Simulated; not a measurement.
# La2Si4C4, a composed functional: a self-consistent calculation at fixed positions

Program: an electronic-structure code (development build), plane waves with its own PAW datasets. The cell is a known structure type with other elements put in, at an estimated volume. It was generated, and needn't be a real material.

## Input

Lengths are in Å, energies in eV and positions fractional. Keys for the starting density, mixing and convergence are left out.

```yaml
crystal:
  lattice:
    - [6.002216, 0.0, 0.0]
    - [0.0, 6.002216, 0.0]
    - [0.0, 0.0, 3.995562]
  atoms:
    - { symbol: La, position: [0.0, 0.0, 0.0] }
    - { symbol: La, position: [0.5, 0.5, 0.0] }
    - { symbol: Si, position: [0.3633, 0.8633, 0.5] }
    - { symbol: Si, position: [0.1367, 0.3633, 0.5] }
    - { symbol: Si, position: [0.6367, 0.1367, 0.5] }
    - { symbol: Si, position: [0.8633, 0.6367, 0.5] }
    - { symbol: C, position: [0.1636, 0.6636, 0.5] }
    - { symbol: C, position: [0.3364, 0.1636, 0.5] }
    - { symbol: C, position: [0.8364, 0.3364, 0.5] }
    - { symbol: C, position: [0.6636, 0.8364, 0.5] }
kpoints:
  mp_grid: { grid: [3, 3, 5], shift: [0.0, 0.0, 0.5] }
magnetization:
  spin_polarized: false
scf:
  occupations: { method: fermi_dirac }
  lower_state_search: "off"
hamiltonian:
  pseudopotentials: { kind: paw }
  xc:
    exchange: { pbe: { weight: 1.0, kappa: 1.089, mu: 0.1807 } }
    correlation: lyp
basis:
  ecutwfc: 420
```

## Result

- Free energy: -15937.3913 eV per cell, -1593.7391 eV per atom (its zero depends on the PAW datasets)
- Energy extrapolated to zero smearing: -15937.3097 eV per cell
- Valence electrons: 54
- k-points at the start of the run: 9
- Spin: not polarised

Electrons near each atom are the smooth valence density's integral over a sphere (radii in Å: La 1.40, Si 1.40, C 1.06). The spheres may overlap, only waves up to 11 Å⁻¹ are summed, and the values aren't ionic charges.

| Atom | Electrons |
|---|---|
| La 1 | 8.38 |
| La 2 | 8.38 |
| Si 3 | 4.95 |
| Si 4 | 4.95 |
| Si 5 | 4.95 |
| Si 6 | 4.95 |
| C 7 | 4.29 |
| C 8 | 4.29 |
| C 9 | 4.29 |
| C 10 | 4.29 |

Long-wave Fourier components of the smooth valence density, as its integral over the cell times exp(-iG·r), in electrons:

| h k l | d, Å | Re | Im |
|---|---|---|---|
| 1 1 0 | 4.244 | 5.74 | 0.00 |
| 1 -1 0 | 4.244 | 5.74 | 0.00 |
| 0 0 1 | 3.996 | -7.69 | 0.00 |
| 0 2 0 | 3.001 | 2.70 | 0.00 |
| 2 0 0 | 3.001 | 2.70 | 0.00 |
| 1 1 1 | 2.909 | 11.8 | 0.00 |
| 1 1 -1 | 2.909 | 11.8 | 0.00 |
| 1 -1 1 | 2.909 | 11.8 | 0.00 |
| 1 -1 -1 | 2.909 | 11.8 | 0.00 |
| 1 2 0 | 2.684 | -4.30 | 0.00 |
| 1 -2 0 | 2.684 | 4.30 | 0.00 |
| 2 1 0 | 2.684 | 4.30 | 0.00 |
| 2 -1 0 | 2.684 | -4.30 | 0.00 |
| 0 2 1 | 2.400 | 8.80 | 0.00 |

This state isn't known to be the ground state.
